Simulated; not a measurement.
# Cu2Ga2Se4B4Er2C4, PBE: a self-consistent calculation at fixed positions

Program: an electronic-structure code (development build), plane waves with its own PAW datasets. The cell is a stack of two films. It was generated, and needn't be a real material.

## Input

Lengths are in Å, energies in eV and positions fractional. Keys for the starting density, mixing and convergence are left out.

```yaml
crystal:
  lattice:
    - [5.323129, 0.074677, -0.168922]
    - [0.074677, 5.554746, -0.256741]
    - [-0.291802, -0.443503, 9.41903]
  atoms:
    - { symbol: Cu, position: [0.700313, 0.264417, 0.239653] }
    - { symbol: Cu, position: [0.692629, 0.77017, 0.541806] }
    - { symbol: Ga, position: [0.217608, 0.749962, 0.222612] }
    - { symbol: Ga, position: [0.170542, 0.275041, 0.544795] }
    - { symbol: Se, position: [0.951771, 0.527888, 0.072822] }
    - { symbol: Se, position: [0.435714, 0.514589, 0.37798] }
    - { symbol: Se, position: [0.438639, 0.01831, 0.088646] }
    - { symbol: Se, position: [0.934411, 0.029781, 0.383043] }
    - { symbol: B, position: [0.480449, 0.587298, 0.730822] }
    - { symbol: B, position: [0.259824, 0.072213, 0.725255] }
    - { symbol: B, position: [0.769918, 0.852415, 0.717487] }
    - { symbol: B, position: [0.977028, 0.384176, 0.718092] }
    - { symbol: Er, position: [0.128517, 0.736608, 0.896863] }
    - { symbol: Er, position: [0.614483, 0.237715, 0.900257] }
    - { symbol: C, position: [0.287707, 0.405979, 0.721823] }
    - { symbol: C, position: [0.473837, 0.874683, 0.723783] }
    - { symbol: C, position: [0.947967, 0.057933, 0.729221] }
    - { symbol: C, position: [0.807704, 0.568711, 0.726097] }
kpoints:
  mp_grid: { grid: [4, 3, 2], shift: [0.0, 0.0, 0.5] }
magnetization:
  spin_polarized: false
scf:
  occupations: { method: fermi_dirac }
  lower_state_search: "off"
hamiltonian:
  pseudopotentials: { kind: paw }
  xc: pbe
basis:
  ecutwfc: 420
```

## Result

- Free energy: -68491.7191 eV per cell, -3805.0955 eV per atom (its zero depends on the PAW datasets)
- Energy extrapolated to zero smearing: -68491.1579 eV per cell
- Valence electrons: 200
- k-points at the start of the run: 12
- Spin: not polarised

Electrons near each atom are the smooth valence density's integral over a sphere (radii in Å: Cu 1.40, Ga 1.40, Se 1.40, B 1.15, Er 1.40, C 1.06). The spheres may overlap, only waves up to 11 Å⁻¹ are summed, and the values aren't ionic charges.

| Atom | Electrons |
|---|---|
| Cu 1 | 18.81 |
| Cu 2 | 19.04 |
| Ga 3 | 12.36 |
| Ga 4 | 12.70 |
| Se 5 | 15.41 |
| Se 6 | 15.24 |
| Se 7 | 15.32 |
| Se 8 | 15.22 |
| B 9 | 3.72 |
| B 10 | 3.42 |
| B 11 | 4.41 |
| B 12 | 3.94 |
| Er 13 | 20.37 |
| Er 14 | 20.19 |
| C 15 | 4.37 |
| C 16 | 4.27 |
| C 17 | 4.08 |
| C 18 | 4.43 |

Long-wave Fourier components of the smooth valence density, as its integral over the cell times exp(-iG·r), in electrons:

| h k l | d, Å | Re | Im |
|---|---|---|---|
| 0 0 1 | 9.375 | 7.27 | -7.30 |
| 0 1 0 | 5.535 | -1.89 | 0.84 |
| 1 0 0 | 5.314 | -4.05 | 9.94 |
| 0 1 -1 | 4.971 | 8.40 | -3.87 |
| 1 0 -1 | 4.749 | -3.24 | -12.7 |
| 0 0 2 | 4.688 | 2.66 | 11.6 |
| 0 1 1 | 4.586 | -10.7 | -3.44 |
| 1 0 1 | 4.507 | 3.90 | -4.44 |
| 1 1 0 | 3.879 | 17.3 | 21.7 |
| 1 -1 0 | 3.790 | -23.7 | -11.5 |
| 0 1 -2 | 3.751 | -4.54 | 11.9 |
| 1 1 -1 | 3.730 | 7.06 | 46.7 |
| 1 0 -2 | 3.627 | 2.47 | -0.14 |
| 1 -1 1 | 3.538 | -76.1 | -34.7 |

This state isn't known to be the ground state.
